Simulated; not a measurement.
# Pd2S4Cs4, r2SCAN with spin-orbit coupling: a self-consistent calculation at fixed positions

Program: an electronic-structure code (development build), plane waves with its own PAW datasets. The cell is a known structure type with other elements put in, then strained and with its atoms displaced. It was generated, and needn't be a real material.

## Input

Lengths are in Å, energies in eV and positions fractional. Keys for the starting density, mixing and convergence are left out.

```yaml
crystal:
  lattice:
    - [-0.006906, -0.001109, 6.723912]
    - [7.652799, -0.004464, -0.007842]
    - [3.82564, 7.202984, -3.367065]
  atoms:
    - { symbol: Pd, position: [0.273414, 0.005012, 0.025548] }
    - { symbol: Pd, position: [0.761782, 0.005097, 0.997598] }
    - { symbol: S, position: [0.909222, 0.280254, 0.804518] }
    - { symbol: S, position: [0.104938, 0.728279, 0.209766] }
    - { symbol: S, position: [0.622064, 0.090445, 0.200575] }
    - { symbol: S, position: [0.409428, 0.916338, 0.822399] }
    - { symbol: Cs, position: [0.186135, 0.181482, 0.290763] }
    - { symbol: Cs, position: [0.872043, 0.812815, 0.705923] }
    - { symbol: Cs, position: [0.361675, 0.479145, 0.71983] }
    - { symbol: Cs, position: [0.658795, 0.498552, 0.293978] }
kpoints:
  mp_grid: { grid: [3, 3, 3], shift: [0.0, 0.0, 0.5] }
magnetization:
  noncollinear: true
  spin_orbit: true
scf:
  occupations: { method: gaussian, width: 0.0152 }
hamiltonian:
  pseudopotentials: { kind: paw_fr }
  xc: r2scan
basis:
  ecutwfc: 500
```

## Result

- Free energy: -40278.5850 eV per cell, -4027.8585 eV per atom (its zero depends on the PAW datasets)
- Energy extrapolated to zero smearing: -40278.5837 eV per cell
- Valence electrons: 96
- k-points at the start of the run: 14
- Spin: spinor wavefunctions, with every site's spin moment under 0.01 μB

Electrons near each atom are the smooth valence density's integral over a sphere (radii in Å: Pd 1.40, S 1.32, Cs 1.40). The spheres may overlap, only waves up to 11 Å⁻¹ are summed, and the values aren't ionic charges.

| Atom | Electrons |
|---|---|
| Pd 1 | 17.03 |
| Pd 2 | 17.04 |
| S 3 | 5.18 |
| S 4 | 5.16 |
| S 5 | 5.20 |
| S 6 | 5.17 |
| Cs 7 | 6.68 |
| Cs 8 | 6.68 |
| Cs 9 | 6.68 |
| Cs 10 | 6.68 |

Long-wave Fourier components of the smooth valence density, as its integral over the cell times exp(-iG·r), in electrons:

| h k l | d, Å | Re | Im |
|---|---|---|---|
| 0 0 1 | 7.205 | 33.0 | -2.73 |
| 0 1 0 | 6.762 | 31.8 | -2.07 |
| 0 1 1 | 6.755 | 30.5 | -4.20 |
| 1 0 -1 | 6.094 | 0.89 | -1.32 |
| 1 0 0 | 6.092 | -1.48 | -0.28 |
| 1 -1 -1 | 5.056 | 3.58 | 0.52 |
| 1 1 0 | 5.046 | -0.14 | 1.31 |
| 1 -1 0 | 4.140 | 0.81 | -1.95 |
| 1 -1 -2 | 4.138 | 0.83 | 3.18 |
| 1 1 -1 | 4.135 | 3.21 | -0.86 |
| 1 1 1 | 4.131 | -5.09 | -0.02 |
| 0 1 -1 | 4.070 | 35.1 | 1.56 |
| 0 1 2 | 4.066 | 34.0 | -4.26 |
| 1 0 -2 | 3.909 | 2.30 | 1.87 |

A later search on this cell and these settings reached a lower state, so the state above isn't the ground state.
